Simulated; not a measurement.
# CoCl2O2H4N, PBE: a self-consistent calculation at fixed positions

Program: an electronic-structure code (development build), plane waves with its own PAW datasets. The cell is a crystal's, with a point defect. It was generated, and needn't be a real material.

## Input

Lengths are in Å, energies in eV and positions fractional. Keys for the starting density, mixing and convergence are left out.

```yaml
crystal:
  lattice:
    - [3.691471, 4.365405, 0.010992]
    - [3.702731, -4.374955, -0.024102]
    - [0.490026, -0.015214, -3.632205]
  atoms:
    - { symbol: Co, position: [0.000928, 0.999061, 0.993771] }
    - { symbol: Cl, position: [0.240902, 0.244831, 0.440996] }
    - { symbol: Cl, position: [0.757639, 0.761681, 0.565351] }
    - { symbol: O, position: [0.238996, 0.75899, 7.2e-05] }
    - { symbol: O, position: [0.758008, 0.24374, 0.006196] }
    - { symbol: H, position: [0.396651, 0.777566, 0.859732] }
    - { symbol: H, position: [0.212702, 0.601157, 0.144499] }
    - { symbol: H, position: [0.598492, 0.224009, 0.129622] }
    - { symbol: H, position: [0.780213, 0.403686, 0.85934] }
    - { symbol: "N", position: [0.427932, 0.487813, 0.814444] }
kpoints:
  mp_grid: { grid: [3, 3, 5], shift: [0.0, 0.5, 0.5] }
magnetization:
  spin_polarized: false
scf:
  occupations: { method: methfessel_paxton, width: 0.0139 }
  lower_state_search: "off"
hamiltonian:
  pseudopotentials: { kind: paw }
  xc: pbe
basis:
  ecutwfc: 420
```

## Result

- Free energy: -8862.2015 eV per cell, -886.2201 eV per atom (its zero depends on the PAW datasets)
- Energy extrapolated to zero smearing: -8862.2014 eV per cell
- Valence electrons: 52
- k-points at the start of the run: 23
- Spin: not polarised

Electrons near each atom are the smooth valence density's integral over a sphere (radii in Å: Co 1.39, Cl 1.28, O 0.95, H 0.66, N 1.02). The spheres may overlap, only waves up to 11 Å⁻¹ are summed, and the values aren't ionic charges.

| Atom | Electrons |
|---|---|
| Co 1 | 16.21 |
| Cl 2 | 6.12 |
| Cl 3 | 6.15 |
| O 4 | 5.96 |
| O 5 | 5.97 |
| H 6 | 1.01 |
| H 7 | 0.99 |
| H 8 | 1.04 |
| H 9 | 0.96 |
| N 10 | 4.32 |

Long-wave Fourier components of the smooth valence density, as its integral over the cell times exp(-iG·r), in electrons:

| h k l | d, Å | Re | Im |
|---|---|---|---|
| 0 1 0 | 5.619 | 11.0 | -0.27 |
| 1 0 0 | 5.611 | 11.7 | -1.99 |
| 1 -1 0 | 4.370 | 15.8 | 1.32 |
| 1 1 0 | 3.663 | 19.2 | 2.06 |
| 0 0 1 | 3.631 | 18.4 | 3.94 |
| 0 1 1 | 3.214 | 8.04 | -2.61 |
| 1 0 1 | 3.196 | 9.74 | -2.94 |
| 1 0 -1 | 2.920 | 12.3 | 1.62 |
| 0 1 -1 | 2.909 | 13.5 | 2.31 |
| 0 2 0 | 2.809 | -0.26 | 1.00 |
| 2 0 0 | 2.805 | -1.35 | 2.01 |
| 1 -1 -1 | 2.804 | -0.87 | -3.42 |
| 1 -1 1 | 2.782 | -2.81 | 3.22 |
| 1 1 1 | 2.773 | 27.1 | 3.21 |

This state isn't known to be the ground state.
